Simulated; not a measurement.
# GeNiI3Be, PBE: a self-consistent calculation at fixed positions

Program: an electronic-structure code (development build), plane waves with its own PAW datasets. The cell is a crystal's, with a point defect. It was generated, and needn't be a real material.

## Input

Lengths are in Å, energies in eV and positions fractional. Keys for the starting density, mixing and convergence are left out.

```yaml
crystal:
  lattice:
    - [5.665172, -0.029894, -0.032734]
    - [-0.029894, 5.491493, 0.049023]
    - [-0.032734, 0.049023, 5.888757]
  atoms:
    - { symbol: Ge, position: [0.984132, 0.013875, 0.95634] }
    - { symbol: Ni, position: [0.489292, 0.53348, 0.512288] }
    - { symbol: I, position: [0.535812, 0.975182, 0.008892] }
    - { symbol: I, position: [0.991981, 0.502128, 0.032732] }
    - { symbol: I, position: [0.977787, 0.032788, 0.533289] }
    - { symbol: Be, position: [0.513975, 0.034391, 0.49528] }
kpoints:
  mp_grid: { grid: [3, 4, 3], shift: [0.0, 0.5, 0.0] }
magnetization:
  spin_polarized: false
scf:
  occupations: { method: fermi_dirac }
  lower_state_search: "off"
hamiltonian:
  pseudopotentials: { kind: paw }
  xc: pbe
basis:
  ecutwfc: 420
```

## Result

- Free energy: -32761.7797 eV per cell, -5460.2966 eV per atom (its zero depends on the PAW datasets)
- Energy extrapolated to zero smearing: -32761.6396 eV per cell
- Valence electrons: 85
- k-points at the start of the run: 18
- Spin: not polarised

Electrons near each atom are the smooth valence density's integral over a sphere (radii in Å: Ge 1.40, Ni 1.38, I 1.40, Be 1.31). The spheres may overlap, only waves up to 11 Å⁻¹ are summed, and the values aren't ionic charges.

| Atom | Electrons |
|---|---|
| Ge 1 | 12.92 |
| Ni 2 | 16.90 |
| I 3 | 15.12 |
| I 4 | 15.10 |
| I 5 | 15.12 |
| Be 6 | 1.25 |

Long-wave Fourier components of the smooth valence density, as its integral over the cell times exp(-iG·r), in electrons:

| h k l | d, Å | Re | Im |
|---|---|---|---|
| 0 0 1 | 5.888 | 8.68 | 3.80 |
| 1 0 0 | 5.665 | 9.07 | 6.14 |
| 0 1 0 | 5.491 | 10.9 | 1.57 |
| 1 0 -1 | 4.105 | 15.0 | 1.15 |
| 1 0 1 | 4.059 | 14.3 | 6.20 |
| 0 1 1 | 4.050 | 13.4 | 6.87 |
| 0 1 -1 | 3.982 | 12.0 | -5.52 |
| 1 -1 0 | 3.964 | 12.3 | 14.0 |
| 1 1 0 | 3.922 | 12.8 | -2.15 |
| 1 -1 -1 | 3.319 | -32.9 | -10.9 |
| 1 1 1 | 3.271 | -35.4 | 11.9 |
| 1 -1 1 | 3.258 | -35.4 | 6.34 |
| 1 1 -1 | 3.257 | -35.8 | -5.84 |
| 0 0 2 | 2.944 | 50.0 | -6.25 |

This state isn't known to be the ground state.
